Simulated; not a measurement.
# I2Ba2H2, r2SCAN: a self-consistent calculation at fixed positions

Program: an electronic-structure code (development build), plane waves with its own PAW datasets. The cell is a slab in vacuum. It was generated, and needn't be a real material.

## Input

Lengths are in Å, energies in eV and positions fractional. Keys for the starting density, mixing and convergence are left out.

```yaml
crystal:
  lattice:
    - [4.689569, 0.0, 0.0]
    - [0.061801, 7.757093, 0.0]
    - [0.0, 0.0, 19.26873301]
  atoms:
    - { symbol: I, position: [0.297238, 0.670235, 0.44112916] }
    - { symbol: I, position: [0.728047, 0.352305, 0.55845708] }
    - { symbol: Ba, position: [0.329154, 0.167391, 0.45313147] }
    - { symbol: Ba, position: [0.718058, 0.806567, 0.55887084] }
    - { symbol: H, position: [0.239537, 0.00409, 0.55511976] }
    - { symbol: H, position: [0.721384, 0.963485, 0.44561223] }
kpoints:
  mp_grid: { grid: [4, 3, 1], shift: [0.5, 0.5, 0.0] }
magnetization:
  spin_polarized: false
scf:
  occupations: { method: fermi_dirac }
  lower_state_search: "off"
hamiltonian:
  pseudopotentials: { kind: paw }
  xc: r2scan
efield:
  axis: 3
  dipole_correction: true
basis:
  ecutwfc: 500
```

## Result

- Free energy: -27022.9298 eV per cell, -4503.8216 eV per atom (its zero depends on the PAW datasets)
- Energy extrapolated to zero smearing: -27022.9298 eV per cell
- Valence electrons: 56
- k-points at the start of the run: 6
- Spin: not polarised

Electrons near each atom are the smooth valence density's integral over a sphere (radii in Å: I 1.40, Ba 1.40, H 0.66). The spheres may overlap, only waves up to 11 Å⁻¹ are summed, and the values aren't ionic charges.

| Atom | Electrons |
|---|---|
| I 1 | 15.15 |
| I 2 | 15.17 |
| Ba 3 | 7.36 |
| Ba 4 | 7.33 |
| H 5 | 0.64 |
| H 6 | 0.64 |

Long-wave Fourier components of the smooth valence density, as the integral over the cell of the density times exp(-iG·r), in electrons:

| h k l | d, Å | Re | Im |
|---|---|---|---|
| 0 0 1 | 19.269 | -51.5 | 0.63 |
| 0 0 2 | 9.634 | 39.4 | -0.97 |
| 0 1 0 | 7.757 | -8.02 | 1.99 |
| 0 1 1 | 7.196 | 12.4 | -2.41 |
| 0 1 -1 | 7.196 | 2.16 | -0.90 |
| 0 0 3 | 6.423 | -22.9 | 0.90 |
| 0 1 2 | 6.042 | -14.6 | 2.19 |
| 0 1 -2 | 6.042 | 3.89 | -0.61 |
| 0 1 3 | 4.947 | 14.2 | -1.55 |
| 0 1 -3 | 4.947 | -8.95 | 2.16 |
| 0 0 4 | 4.817 | 6.11 | -0.45 |
| 1 0 0 | 4.689 | -9.99 | 1.04 |
| 1 0 1 | 4.556 | -2.94 | 0.38 |
| 1 0 -1 | 4.556 | 21.4 | -2.06 |

This state isn't known to be the ground state.
